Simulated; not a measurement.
# NS2Br6Ge, a composed functional: a self-consistent calculation at fixed positions

Program: an electronic-structure code (development build), plane waves with its own PAW datasets. The cell is a known structure type with other elements put in, at an estimated volume. It was generated, and needn't be a real material.

## Input

Lengths are in Å, energies in eV and positions fractional. Keys for the starting density, mixing and convergence are left out.

```yaml
crystal:
  lattice:
    - [0.0, 0.0, 7.27387]
    - [4.783573, -4.102998, 3.636935]
    - [4.783573, 4.102998, -3.636935]
  atoms:
    - { symbol: "N", position: [0.0, 0.5, 0.5] }
    - { symbol: S, position: [0.1834, 0.3166, 0.6834] }
    - { symbol: S, position: [0.8166, 0.6834, 0.3166] }
    - { symbol: Br, position: [0.2947, 0.7053, 0.2947] }
    - { symbol: Br, position: [0.7053, 0.2947, 0.7053] }
    - { symbol: Ge, position: [0.0, 0.0, 0.0] }
    - { symbol: Br, position: [0.2389, 0.1778, 0.1778] }
    - { symbol: Br, position: [0.2389, 0.8222, 0.8222] }
    - { symbol: Br, position: [0.7611, 0.1778, 0.1778] }
    - { symbol: Br, position: [0.7611, 0.8222, 0.8222] }
kpoints:
  mp_grid: { grid: [4, 3, 3], shift: [0.0, 0.0, 0.0] }
magnetization:
  spin_polarized: false
scf:
  occupations: { method: fermi_dirac, width: 0.0185 }
  lower_state_search: "off"
hamiltonian:
  pseudopotentials: { kind: paw }
  xc: { exchange: slater, correlation: pbe }
basis:
  ecutwfc: 420
```

## Result

- Free energy: -22177.8930 eV per cell, -2217.7893 eV per atom (its zero depends on the PAW datasets)
- Energy extrapolated to zero smearing: -22177.8868 eV per cell
- Valence electrons: 73
- k-points at the start of the run: 14
- Spin: not polarised

Electrons near each atom are the smooth valence density's integral over a sphere (radii in Å: N 1.02, S 1.32, Br 1.40, Ge 1.40). The spheres may overlap, only waves up to 11 Å⁻¹ are summed, and the values aren't ionic charges.

| Atom | Electrons |
|---|---|
| N 1 | 5.35 |
| S 2 | 5.75 |
| S 3 | 5.75 |
| Br 4 | 5.96 |
| Br 5 | 5.96 |
| Ge 6 | 13.18 |
| Br 7 | 5.96 |
| Br 8 | 5.96 |
| Br 9 | 5.96 |
| Br 10 | 5.96 |

Long-wave Fourier components of the smooth valence density, as its integral over the cell times exp(-iG·r), in electrons:

| h k l | d, Å | Re | Im |
|---|---|---|---|
| 0 0 1 | 6.229 | 10.9 | 0.00 |
| 0 1 0 | 6.229 | 10.9 | 0.00 |
| 1 0 -1 | 5.790 | 10.3 | 0.00 |
| 1 1 0 | 5.790 | 10.3 | 0.00 |
| 1 0 0 | 5.443 | 18.6 | 0.00 |
| 1 1 -1 | 5.443 | 18.6 | 0.00 |
| 0 1 1 | 4.784 | 21.6 | 0.00 |
| 0 1 -1 | 4.103 | 19.8 | 0.00 |
| 2 1 -1 | 3.637 | 12.9 | 0.00 |
| 1 0 -2 | 3.593 | 13.9 | 0.00 |
| 1 1 1 | 3.593 | 13.9 | 0.00 |
| 1 2 0 | 3.593 | 13.9 | 0.00 |
| 1 -1 -1 | 3.593 | 13.9 | 0.00 |
| 1 0 1 | 3.348 | 4.98 | 0.00 |

This state isn't known to be the ground state.
